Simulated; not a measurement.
# Rb2PbCl6, a composed functional: a self-consistent calculation at fixed positions

Program: an electronic-structure code (development build), plane waves with its own PAW datasets. The cell matches entry 1010399 of the Crystallography Open Database, at 1.033 times its volume per atom.

## Input

Lengths are in Å, energies in eV and positions fractional. Keys for the starting density, mixing and convergence are left out.

```yaml
crystal:
  lattice:
    - [0.0, 5.15398827, 5.15398827]
    - [5.15398827, 0.0, 5.15398827]
    - [5.15398827, 5.15398827, 0.0]
  atoms:
    - { symbol: Rb, position: [0.25, 0.25, 0.25] }
    - { symbol: Rb, position: [0.75, 0.75, 0.75] }
    - { symbol: Pb, position: [0.0, 0.0, 0.0] }
    - { symbol: Cl, position: [0.76, 0.24, 0.24] }
    - { symbol: Cl, position: [0.24, 0.76, 0.24] }
    - { symbol: Cl, position: [0.24, 0.76, 0.76] }
    - { symbol: Cl, position: [0.76, 0.24, 0.76] }
    - { symbol: Cl, position: [0.24, 0.24, 0.76] }
    - { symbol: Cl, position: [0.76, 0.76, 0.24] }
kpoints:
  mp_grid: { grid: [3, 3, 3], shift: [0.0, 0.0, 0.0] }
magnetization:
  spin_polarized: false
scf:
  occupations: { method: fermi_dirac, width: 0.0802 }
  lower_state_search: "off"
hamiltonian:
  pseudopotentials: { kind: paw }
  xc: { exchange: r2scan, correlation: pbesol }
basis:
  ecutwfc: 500
```

## Result

- Free energy: -25038.3534 eV per cell, -2782.0393 eV per atom (its zero depends on the PAW datasets)
- Energy extrapolated to zero smearing: -25038.3534 eV per cell
- Valence electrons: 74
- k-points at the start of the run: 4
- Spin: not polarised

Electrons near each atom are the smooth valence density's integral over a sphere (radii in Å: Rb 1.40, Pb 1.40, Cl 1.28). The spheres may overlap, only waves up to 11 Å⁻¹ are summed, and the values aren't ionic charges.

| Atom | Electrons |
|---|---|
| Rb 1 | 7.44 |
| Rb 2 | 7.44 |
| Pb 3 | 12.04 |
| Cl 4 | 6.25 |
| Cl 5 | 6.25 |
| Cl 6 | 6.25 |
| Cl 7 | 6.25 |
| Cl 8 | 6.25 |
| Cl 9 | 6.25 |

Long-wave Fourier components of the smooth valence density, as its integral over the cell times exp(-iG·r), in electrons:

| h k l | d, Å | Re | Im |
|---|---|---|---|
| 0 0 1 | 5.951 | 13.6 | 0.00 |
| 0 1 0 | 5.951 | 13.6 | 0.00 |
| 1 0 0 | 5.951 | 13.6 | 0.00 |
| 1 1 1 | 5.951 | 13.6 | 0.00 |
| 0 1 1 | 5.154 | 8.92 | 0.00 |
| 1 0 1 | 5.154 | 8.92 | 0.00 |
| 1 1 0 | 5.154 | 8.92 | 0.00 |
| 0 1 -1 | 3.644 | 10.2 | 0.00 |
| 1 0 -1 | 3.644 | 10.2 | 0.00 |
| 1 1 2 | 3.644 | 10.2 | 0.00 |
| 1 -1 0 | 3.644 | 10.2 | 0.00 |
| 1 2 1 | 3.644 | 10.2 | 0.00 |
| 2 1 1 | 3.644 | 10.2 | 0.00 |
| 0 1 2 | 3.108 | 7.18 | 0.00 |

This state isn't known to be the ground state.
